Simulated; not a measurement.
# NiNC2S2, r2SCAN: a self-consistent calculation at fixed positions

Program: an electronic-structure code (development build), plane waves with its own PAW datasets. The cell is a crystal's, with a point defect. It was generated, and needn't be a real material.

## Input

Lengths are in Å, energies in eV and positions fractional. Keys for the starting density, mixing and convergence are left out.

```yaml
crystal:
  lattice:
    - [-0.017906, 3.78656, -0.013783]
    - [5.403813, -1.919274, 0.005646]
    - [1.905311, 0.013209, -6.014126]
  atoms:
    - { symbol: Ni, position: [0.966568, 0.9876, 0.016486] }
    - { symbol: "N", position: [0.138222, 0.262139, 0.168546] }
    - { symbol: C, position: [0.762034, 0.527702, 0.789741] }
    - { symbol: C, position: [0.2587, 0.484167, 0.195338] }
    - { symbol: S, position: [0.633055, 0.233663, 0.762538] }
    - { symbol: S, position: [0.385469, 0.763425, 0.249387] }
kpoints:
  mp_grid: { grid: [5, 4, 3], shift: [0.5, 0.5, 0.5] }
magnetization:
  spin_polarized: false
scf:
  occupations: { method: gaussian, width: 0.1487 }
  lower_state_search: "off"
hamiltonian:
  pseudopotentials: { kind: paw }
  xc: r2scan
basis:
  ecutwfc: 500
```

## Result

- Free energy: -8539.2920 eV per cell, -1423.2153 eV per atom (its zero depends on the PAW datasets)
- Energy extrapolated to zero smearing: -8539.2489 eV per cell
- Valence electrons: 43
- k-points at the start of the run: 30
- Spin: not polarised

Electrons near each atom are the smooth valence density's integral over a sphere (radii in Å: Ni 1.38, N 1.02, C 1.06, S 1.32). The spheres may overlap, only waves up to 11 Å⁻¹ are summed, and the values aren't ionic charges.

| Atom | Electrons |
|---|---|
| Ni 1 | 17.38 |
| N 2 | 5.12 |
| C 3 | 3.48 |
| C 4 | 4.52 |
| S 5 | 5.58 |
| S 6 | 5.65 |

Long-wave Fourier components of the smooth valence density, as its integral over the cell times exp(-iG·r), in electrons:

| h k l | d, Å | Re | Im |
|---|---|---|---|
| 0 0 1 | 6.014 | 21.1 | -5.60 |
| 0 1 0 | 5.142 | 10.1 | -2.79 |
| 0 1 1 | 4.667 | 17.6 | -2.58 |
| 1 -1 0 | 3.566 | 12.9 | 4.87 |
| 1 0 0 | 3.540 | 12.1 | 0.49 |
| 0 1 -1 | 3.430 | 10.3 | 0.39 |
| 1 0 1 | 3.211 | 4.02 | -1.31 |
| 1 -1 -1 | 3.208 | 4.48 | 7.10 |
| 0 1 2 | 3.024 | 14.1 | 0.27 |
| 0 0 2 | 3.007 | 2.89 | -5.65 |
| 1 -1 1 | 2.944 | 23.8 | -0.74 |
| 1 0 -1 | 2.913 | 23.2 | 4.26 |
| 0 2 1 | 2.674 | 14.4 | 3.37 |
| 0 2 0 | 2.571 | 9.06 | 2.07 |

This state isn't known to be the ground state.
